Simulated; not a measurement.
# LuF6Pd, PBE: a self-consistent calculation at fixed positions

Program: an electronic-structure code (development build), plane waves with its own PAW datasets. The cell is a known structure type with other elements put in, then strained and with its atoms displaced. It was generated, and needn't be a real material.

## Input

Lengths are in Å, energies in eV and positions fractional. Keys for the starting density, mixing and convergence are left out.

```yaml
crystal:
  lattice:
    - [2.644511, 4.583001, -0.005279]
    - [-2.666382, 4.595629, -0.007172]
    - [-2.657317, 1.529346, 4.962131]
  atoms:
    - { symbol: Lu, position: [0.492923, 0.014637, 0.467971] }
    - { symbol: F, position: [0.258234, 0.825867, 0.826858] }
    - { symbol: F, position: [0.915504, 0.42707, 0.793583] }
    - { symbol: F, position: [0.603116, 0.116979, 0.778196] }
    - { symbol: F, position: [0.776746, 0.14492, 0.195075] }
    - { symbol: F, position: [0.081358, 0.580176, 0.204776] }
    - { symbol: F, position: [0.356983, 0.918926, 0.195104] }
    - { symbol: Pd, position: [0.005242, 0.006745, 0.986039] }
kpoints:
  mp_grid: { grid: [4, 5, 4], shift: [0.5, 0.5, 0.0] }
magnetization:
  spin_polarized: false
scf:
  occupations: { method: fermi_dirac }
  lower_state_search: "off"
hamiltonian:
  pseudopotentials: { kind: paw }
  xc: pbe
basis:
  ecutwfc: 420
```

## Result

- Free energy: -26556.3877 eV per cell, -3319.5485 eV per atom (its zero depends on the PAW datasets)
- Energy extrapolated to zero smearing: -26556.3286 eV per cell
- Valence electrons: 85
- k-points at the start of the run: 40
- Spin: not polarised

Electrons near each atom are the smooth valence density's integral over a sphere (radii in Å: Lu 1.40, F 0.96, Pd 1.40). The spheres may overlap, only waves up to 11 Å⁻¹ are summed, and the values aren't ionic charges.

| Atom | Electrons |
|---|---|
| Lu 1 | 22.68 |
| F 2 | 6.81 |
| F 3 | 6.81 |
| F 4 | 6.69 |
| F 5 | 6.77 |
| F 6 | 6.77 |
| F 7 | 6.77 |
| Pd 8 | 18.93 |

Long-wave Fourier components of the smooth valence density, as its integral over the cell times exp(-iG·r), in electrons:

| h k l | d, Å | Re | Im |
|---|---|---|---|
| 0 0 1 | 4.965 | 6.43 | -2.90 |
| 0 1 1 | 4.398 | -0.55 | -2.02 |
| 1 1 0 | 4.389 | -4.07 | -0.18 |
| 1 0 0 | 4.383 | -3.39 | -2.44 |
| 0 1 0 | 3.921 | 38.3 | -2.64 |
| 1 0 -1 | 3.907 | 36.3 | -3.86 |
| 1 1 1 | 3.902 | 38.0 | 1.03 |
| 1 1 -1 | 2.896 | 25.7 | -6.54 |
| 0 1 2 | 2.893 | 22.5 | 6.75 |
| 1 0 1 | 2.890 | 25.6 | 0.97 |
| 1 2 1 | 2.656 | 8.23 | 1.09 |
| 1 -1 -1 | 2.655 | 13.3 | -0.93 |
| 2 1 0 | 2.646 | 15.7 | -1.35 |
| 0 1 -1 | 2.504 | -5.68 | 5.59 |

This state isn't known to be the ground state.
